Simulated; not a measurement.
# Au2Sr2Sb2, PBE: a self-consistent calculation at fixed positions

Program: an electronic-structure code (development build), plane waves with its own PAW datasets. The cell matches entry 1510286 of the Crystallography Open Database, at 1.002 times its volume per atom.

## Input

Lengths are in Å, energies in eV and positions fractional. Keys for the starting density, mixing and convergence are left out.

```yaml
crystal:
  lattice:
    - [2.337955, 4.049457, 0.0]
    - [-2.337955, 4.049457, 0.0]
    - [0.0, 0.0, 8.703279]
  atoms:
    - { symbol: Au, position: [0.0, 0.0, 0.0] }
    - { symbol: Au, position: [0.0, 0.0, 0.5] }
    - { symbol: Sr, position: [0.3333, 0.3334, 0.25] }
    - { symbol: Sr, position: [0.6666, 0.6667, 0.75] }
    - { symbol: Sb, position: [0.3333, 0.3334, 0.75] }
    - { symbol: Sb, position: [0.6666, 0.6667, 0.25] }
kpoints:
  mp_grid: { grid: [5, 5, 2], shift: [0.0, 0.0, 0.5] }
magnetization:
  spin_polarized: false
scf:
  occupations: { method: fermi_dirac }
  lower_state_search: "off"
hamiltonian:
  pseudopotentials: { kind: paw }
  xc: pbe
basis:
  ecutwfc: 420
```

## Result

- Free energy: -46353.9839 eV per cell, -7725.6640 eV per atom (its zero depends on the PAW datasets)
- Energy extrapolated to zero smearing: -46353.9306 eV per cell
- Valence electrons: 88
- k-points at the start of the run: 9
- Spin: not polarised

Electrons near each atom are the smooth valence density's integral over a sphere (radii in Å: Au 1.40, Sr 1.40, Sb 1.40). The spheres may overlap, only waves up to 11 Å⁻¹ are summed, and the values aren't ionic charges.

| Atom | Electrons |
|---|---|
| Au 1 | 17.67 |
| Au 2 | 17.67 |
| Sr 3 | 8.35 |
| Sr 4 | 8.35 |
| Sb 5 | 13.28 |
| Sb 6 | 13.28 |

Long-wave Fourier components of the smooth valence density, as its integral over the cell times exp(-iG·r), in electrons:

| h k l | d, Å | Re | Im |
|---|---|---|---|
| 0 0 2 | 4.352 | -6.16 | 0.00 |
| 1 1 0 | 4.050 | 11.8 | 0.00 |
| 0 1 0 | 4.050 | 11.8 | 0.01 |
| 1 0 0 | 4.050 | 11.8 | -0.01 |
| 1 1 1 | 3.671 | -8.02 | 0.00 |
| 1 1 -1 | 3.671 | 8.02 | 0.00 |
| 0 1 1 | 3.671 | 8.02 | 0.00 |
| 0 1 -1 | 3.671 | -8.02 | 0.00 |
| 1 0 1 | 3.671 | 8.02 | 0.00 |
| 1 0 -1 | 3.671 | -8.02 | 0.00 |
| 1 1 2 | 2.965 | 36.6 | 0.00 |
| 1 1 -2 | 2.965 | 36.6 | 0.00 |
| 0 1 2 | 2.965 | 36.6 | 0.00 |
| 0 1 -2 | 2.965 | 36.6 | 0.00 |

This state isn't known to be the ground state.
